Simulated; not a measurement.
# Si2Cs2Mn2, a composed functional: a self-consistent calculation at fixed positions

Program: an electronic-structure code (development build), plane waves with its own PAW datasets. The cell is a known structure type with other elements put in, at an estimated volume. It was generated, and needn't be a real material.

## Input

Lengths are in Å, energies in eV and positions fractional. Keys for the starting density, mixing and convergence are left out.

```yaml
crystal:
  lattice:
    - [4.25829, 0.0, 0.0]
    - [0.0, 4.25829, 0.0]
    - [0.0, 0.0, 8.692682]
  atoms:
    - { symbol: Si, position: [0.0, 0.5, 0.15] }
    - { symbol: Si, position: [0.5, 0.0, 0.85] }
    - { symbol: Cs, position: [0.0, 0.5, 0.655] }
    - { symbol: Cs, position: [0.5, 0.0, 0.345] }
    - { symbol: Mn, position: [0.0, 0.0, 0.0] }
    - { symbol: Mn, position: [0.5, 0.5, 0.0] }
kpoints:
  mp_grid: { grid: [4, 4, 2], shift: [0.0, 0.0, 0.5] }
magnetization:
  spin_polarized: false
scf:
  occupations: { method: fermi_dirac }
  lower_state_search: "off"
hamiltonian:
  pseudopotentials: { kind: paw }
  xc: { exchange: rpw86, correlation: pbe }
basis:
  ecutwfc: 420
```

## Result

- Free energy: -20590.6969 eV per cell, -3431.7828 eV per atom (its zero depends on the PAW datasets)
- Energy extrapolated to zero smearing: -20590.5032 eV per cell
- Valence electrons: 56
- k-points at the start of the run: 6
- Spin: not polarised

Electrons near each atom are the smooth valence density's integral over a sphere (radii in Å: Si 1.40, Cs 1.40, Mn 1.40). The spheres may overlap, only waves up to 11 Å⁻¹ are summed, and the values aren't ionic charges.

| Atom | Electrons |
|---|---|
| Si 1 | 3.38 |
| Si 2 | 3.38 |
| Cs 3 | 6.71 |
| Cs 4 | 6.71 |
| Mn 5 | 14.39 |
| Mn 6 | 14.39 |

Long-wave Fourier components of the smooth valence density, as its integral over the cell times exp(-iG·r), in electrons:

| h k l | d, Å | Re | Im |
|---|---|---|---|
| 0 0 1 | 8.693 | 24.1 | 0.00 |
| 0 0 2 | 4.346 | 19.5 | 0.00 |
| 0 1 1 | 3.824 | 0.00 | -4.17 |
| 0 1 -1 | 3.824 | 0.00 | 4.17 |
| 1 0 1 | 3.824 | 0.00 | 4.17 |
| 1 0 -1 | 3.824 | 0.00 | -4.17 |
| 0 1 2 | 3.042 | 0.00 | 7.83 |
| 0 1 -2 | 3.042 | 0.00 | -7.83 |
| 1 0 2 | 3.042 | 0.00 | -7.83 |
| 1 0 -2 | 3.042 | 0.00 | 7.83 |
| 1 1 0 | 3.011 | 12.5 | 0.00 |
| 1 -1 0 | 3.011 | 12.5 | 0.00 |
| 0 0 3 | 2.898 | 23.9 | 0.00 |
| 1 1 1 | 2.845 | 22.1 | 0.00 |

This state isn't known to be the ground state.
